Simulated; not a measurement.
# Pt6B2Pr2, revPBE: a self-consistent calculation at fixed positions

Program: an electronic-structure code (development build), plane waves with its own PAW datasets. The cell is strained, with displaced atoms. It was generated, and needn't be a real material.

## Input

Lengths are in Å, energies in eV and positions fractional. Keys for the starting density, mixing and convergence are left out.

```yaml
crystal:
  lattice:
    - [7.799765, -0.13068, 0.165021]
    - [-0.06534, 4.037699, -0.00323]
    - [0.104527, -0.004092, 5.063469]
  atoms:
    - { symbol: Pt, position: [0.9987, 0.501083, 0.492308] }
    - { symbol: Pt, position: [0.502149, 0.527905, 0.50742] }
    - { symbol: Pt, position: [0.262941, 0.997987, 0.510505] }
    - { symbol: Pt, position: [0.745581, 0.984333, 0.496141] }
    - { symbol: B, position: [0.26873, 0.507757, 0.656887] }
    - { symbol: B, position: [0.743735, 0.49047, 0.679276] }
    - { symbol: Pr, position: [0.003864, 0.986958, 0.991577] }
    - { symbol: Pr, position: [0.49643, 0.023823, 0.999702] }
    - { symbol: Pt, position: [0.253936, 0.513334, 0.115939] }
    - { symbol: Pt, position: [0.764533, 0.489717, 0.124964] }
kpoints:
  mp_grid: { grid: [3, 5, 4], shift: [0.5, 0.5, 0.5] }
magnetization:
  spin_polarized: false
scf:
  occupations: { method: fermi_dirac, width: 0.0253 }
  lower_state_search: "off"
hamiltonian:
  pseudopotentials: { kind: paw }
  xc: revpbe
basis:
  ecutwfc: 420
```

## Result

- Free energy: -89399.7421 eV per cell, -8939.9742 eV per atom (its zero depends on the PAW datasets)
- Energy extrapolated to zero smearing: -89399.7136 eV per cell
- Valence electrons: 140
- k-points at the start of the run: 30
- Spin: not polarised

Electrons near each atom are the smooth valence density's integral over a sphere (radii in Å: Pt 1.40, B 1.15, Pr 1.40). The spheres may overlap, only waves up to 11 Å⁻¹ are summed, and the values aren't ionic charges.

| Atom | Electrons |
|---|---|
| Pt 1 | 17.18 |
| Pt 2 | 17.44 |
| Pt 3 | 17.23 |
| Pt 4 | 17.21 |
| B 5 | 3.27 |
| B 6 | 3.05 |
| Pr 7 | 10.54 |
| Pr 8 | 10.54 |
| Pt 9 | 17.22 |
| Pt 10 | 17.25 |

Long-wave Fourier components of the smooth valence density, as its integral over the cell times exp(-iG·r), in electrons:

| h k l | d, Å | Re | Im |
|---|---|---|---|
| 1 0 0 | 7.792 | -1.11 | -0.17 |
| 0 0 1 | 5.060 | -21.3 | -15.4 |
| 1 0 1 | 4.327 | 3.95 | -3.02 |
| 1 0 -1 | 4.165 | 0.62 | 0.82 |
| 0 1 0 | 4.036 | -14.9 | 3.64 |
| 2 0 0 | 3.896 | -14.4 | 4.62 |
| 1 -1 0 | 3.633 | -3.04 | 0.03 |
| 1 1 0 | 3.537 | -1.13 | -1.21 |
| 0 1 -1 | 3.156 | -3.51 | -17.3 |
| 0 1 1 | 3.154 | -3.45 | 10.2 |
| 2 0 1 | 3.151 | -1.81 | 13.3 |
| 2 0 -1 | 3.026 | -5.03 | -11.7 |
| 1 -1 1 | 2.979 | -0.64 | 0.04 |
| 1 1 1 | 2.924 | 3.41 | 4.23 |

This state isn't known to be the ground state.
